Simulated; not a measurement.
# Os6Si6La3, a composed functional: a self-consistent calculation at fixed positions

Program: an electronic-structure code (development build), plane waves with its own PAW datasets. The cell is a slab in vacuum. It was generated, and needn't be a real material.

## Input

Lengths are in Å, energies in eV and positions fractional. Keys for the starting density, mixing and convergence are left out.

```yaml
crystal:
  lattice:
    - [4.279294, 0.0, 0.0]
    - [1.953768, -5.483172, 0.0]
    - [0.0, 0.0, 20.558508]
  atoms:
    - { symbol: Os, position: [0.857363, 0.219488, 0.161148] }
    - { symbol: Os, position: [0.964442, 0.948846, 0.345196] }
    - { symbol: Os, position: [0.052608, 0.657785, 0.535091] }
    - { symbol: Os, position: [0.289551, 0.386123, 0.06519] }
    - { symbol: Os, position: [0.395625, 0.059391, 0.251717] }
    - { symbol: Os, position: [0.441925, 0.816712, 0.437762] }
    - { symbol: Si, position: [0.426624, 0.039868, 0.148587] }
    - { symbol: Si, position: [0.57517, 0.740408, 0.329345] }
    - { symbol: Si, position: [0.66642, 0.412791, 0.503348] }
    - { symbol: Si, position: [0.785639, 0.560294, 0.084706] }
    - { symbol: Si, position: [0.787475, 0.269778, 0.283991] }
    - { symbol: Si, position: [0.880722, 0.011223, 0.458041] }
    - { symbol: La, position: [0.995663, 0.967149, 0.019936] }
    - { symbol: La, position: [0.136273, 0.637564, 0.214465] }
    - { symbol: La, position: [0.207068, 0.379124, 0.395298] }
kpoints:
  mp_grid: { grid: [5, 4, 1], shift: [0.0, 0.0, 0.0] }
magnetization:
  spin_polarized: false
scf:
  occupations: { method: fermi_dirac }
  lower_state_search: "off"
hamiltonian:
  pseudopotentials: { kind: paw }
  xc:
    exchange: { pbe: { weight: 1.0, kappa: 0.797, mu: 0.2007 } }
    correlation: pbesol
basis:
  ecutwfc: 420
```

## Result

- Free energy: -90761.1105 eV per cell, -6050.7407 eV per atom (its zero depends on the PAW datasets)
- Energy extrapolated to zero smearing: -90760.9279 eV per cell
- Valence electrons: 153
- k-points at the start of the run: 11
- Spin: not polarised

Electrons near each atom are the smooth valence density's integral over a sphere (radii in Å: Os 1.40, Si 1.40, La 1.40). The spheres may overlap, only waves up to 11 Å⁻¹ are summed, and the values aren't ionic charges.

| Atom | Electrons |
|---|---|
| Os 1 | 15.05 |
| Os 2 | 15.32 |
| Os 3 | 14.56 |
| Os 4 | 14.98 |
| Os 5 | 15.25 |
| Os 6 | 15.06 |
| Si 7 | 4.29 |
| Si 8 | 4.09 |
| Si 9 | 3.38 |
| Si 10 | 3.98 |
| Si 11 | 4.07 |
| Si 12 | 4.00 |
| La 13 | 8.17 |
| La 14 | 8.25 |
| La 15 | 8.30 |

Long-wave Fourier components of the smooth valence density, as its integral over the cell times exp(-iG·r), in electrons:

| h k l | d, Å | Re | Im |
|---|---|---|---|
| 0 0 1 | 20.558 | -16.4 | -82.8 |
| 0 0 2 | 10.279 | 12.8 | -3.79 |
| 0 0 3 | 6.853 | -9.01 | -16.3 |
| 0 1 0 | 5.483 | 12.4 | 1.52 |
| 0 1 1 | 5.298 | -14.6 | -49.3 |
| 0 1 -1 | 5.298 | 7.91 | -12.4 |
| 0 0 4 | 5.140 | 8.70 | -6.51 |
| 0 1 2 | 4.838 | -36.7 | 35.0 |
| 0 1 -2 | 4.838 | -0.56 | -2.79 |
| 0 1 3 | 4.281 | 9.44 | 5.97 |
| 0 1 -3 | 4.281 | 18.6 | -7.05 |
| 0 0 5 | 4.112 | 4.46 | -5.61 |
| 1 0 0 | 4.031 | 15.9 | -17.9 |
| 1 0 1 | 3.956 | -7.58 | -0.82 |

This state isn't known to be the ground state.
